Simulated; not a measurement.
# Sb2Te2I2, PBE: a self-consistent calculation at fixed positions

Program: an electronic-structure code (development build), plane waves with its own PAW datasets. The cell matches entry 1008205 of the Crystallography Open Database, at 1.023 times its volume per atom.

## Input

Lengths are in Å, energies in eV and positions fractional. Keys for the starting density, mixing and convergence are left out.

```yaml
crystal:
  lattice:
    - [7.628281, 0.0, 0.0]
    - [0.41227, 6.011025, 3.961708]
    - [-1.187231, -1.02354, 3.961708]
  atoms:
    - { symbol: Sb, position: [0.75337, 0.51507, 0.61913] }
    - { symbol: Sb, position: [0.24663, 0.48493, 0.38087] }
    - { symbol: Te, position: [0.09445, 0.25352, 0.92048] }
    - { symbol: Te, position: [0.90555, 0.74648, 0.07952] }
    - { symbol: I, position: [0.63647, 0.20036, 0.21804] }
    - { symbol: I, position: [0.36353, 0.79964, 0.78196] }
kpoints:
  mp_grid: { grid: [3, 3, 5], shift: [0.5, 0.5, 0.5] }
magnetization:
  spin_polarized: false
scf:
  occupations: { method: cold, width: 0.2976 }
  lower_state_search: "off"
hamiltonian:
  pseudopotentials: { kind: paw }
  xc: pbe
basis:
  ecutwfc: 420
```

## Result

- Free energy: -41956.0549 eV per cell, -6992.6758 eV per atom (its zero depends on the PAW datasets)
- Energy extrapolated to zero smearing: -41956.0549 eV per cell
- Valence electrons: 96
- k-points at the start of the run: 23
- Spin: not polarised

Electrons near each atom are the smooth valence density's integral over a sphere (radii in Å: Sb 1.40, Te 1.40, I 1.40). The spheres may overlap, only waves up to 11 Å⁻¹ are summed, and the values aren't ionic charges.

| Atom | Electrons |
|---|---|
| Sb 1 | 12.90 |
| Sb 2 | 12.90 |
| Te 3 | 14.06 |
| Te 4 | 14.06 |
| I 5 | 15.04 |
| I 6 | 15.04 |

Long-wave Fourier components of the smooth valence density, as the integral over the cell of the density times exp(-iG·r), in electrons:

| h k l | d, Å | Re | Im |
|---|---|---|---|
| 1 0 0 | 7.241 | 4.22 | 0.00 |
| 0 1 0 | 6.811 | -17.5 | 0.00 |
| 1 1 0 | 5.386 | -3.30 | 0.00 |
| 1 -1 0 | 4.623 | -9.51 | 0.00 |
| 1 0 -1 | 3.962 | 3.12 | 0.00 |
| 0 1 1 | 3.962 | 3.13 | 0.00 |
| 0 0 1 | 3.871 | 9.30 | 0.00 |
| 1 -1 -1 | 3.868 | 9.29 | 0.00 |
| 2 0 0 | 3.621 | -15.3 | 0.00 |
| 2 1 0 | 3.419 | -22.4 | 0.00 |
| 0 2 0 | 3.405 | -19.8 | 0.00 |
| 1 2 0 | 3.279 | 9.05 | 0.00 |
| 1 1 1 | 3.183 | 31.7 | 0.00 |
| 2 0 -1 | 3.181 | 31.7 | 0.00 |

This state isn't known to be the ground state.
